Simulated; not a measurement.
# AuBi, PBE: a self-consistent calculation at fixed positions

Program: an electronic-structure code (development build), plane waves with its own PAW datasets. The cell is a known structure type with other elements put in, then strained and with its atoms displaced. It was generated, and needn't be a real material.

## Input

Lengths are in Å, energies in eV and positions fractional. Keys for the starting density, mixing and convergence are left out.

```yaml
crystal:
  lattice:
    - [3.61048, 0.012439, -0.012542]
    - [0.012439, 3.669024, -0.023748]
    - [-0.012542, -0.023748, 3.683623]
  atoms:
    - { symbol: Au, position: [0.499152, 0.487446, 0.509879] }
    - { symbol: Bi, position: [0.9979, 0.014315, 0.975626] }
kpoints:
  mp_grid: { grid: [5, 5, 5], shift: [0.0, 0.0, 0.5] }
magnetization:
  spin_polarized: false
scf:
  occupations: { method: fermi_dirac, width: 0.0149 }
  lower_state_search: "off"
hamiltonian:
  pseudopotentials: { kind: paw }
  xc: pbe
basis:
  ecutwfc: 420
```

## Result

- Free energy: -25545.7488 eV per cell, -12772.8744 eV per atom (its zero depends on the PAW datasets)
- Energy extrapolated to zero smearing: -25545.7478 eV per cell
- Valence electrons: 34
- k-points at the start of the run: 63
- Spin: not polarised

Electrons near each atom are the smooth valence density's integral over a sphere (radii in Å: Au 1.40, Bi 1.40). The spheres may overlap, only waves up to 11 Å⁻¹ are summed, and the values aren't ionic charges.

| Atom | Electrons |
|---|---|
| Au 1 | 17.75 |
| Bi 2 | 12.70 |

Long-wave Fourier components of the smooth valence density, as its integral over the cell times exp(-iG·r), in electrons:

| h k l | d, Å | Re | Im |
|---|---|---|---|
| 0 0 1 | 3.683 | -4.25 | 2.30 |
| 0 1 0 | 3.669 | -4.18 | -1.93 |
| 1 0 0 | 3.610 | -4.16 | 0.05 |
| 0 1 -1 | 2.616 | 16.6 | -0.15 |
| 1 0 -1 | 2.587 | 16.6 | -0.23 |
| 0 1 1 | 2.583 | 16.6 | 0.58 |
| 1 1 0 | 2.582 | 16.6 | 0.35 |
| 1 0 1 | 2.570 | 16.4 | 0.50 |
| 1 -1 0 | 2.565 | 16.4 | -0.08 |
| 1 1 -1 | 2.128 | -2.88 | -2.26 |
| 1 -1 1 | 2.109 | -2.89 | 2.26 |
| 1 -1 -1 | 2.101 | -2.79 | -0.15 |
| 1 1 1 | 2.101 | -2.80 | 0.20 |
| 0 0 2 | 1.842 | 9.59 | 0.36 |

This state isn't known to be the ground state.
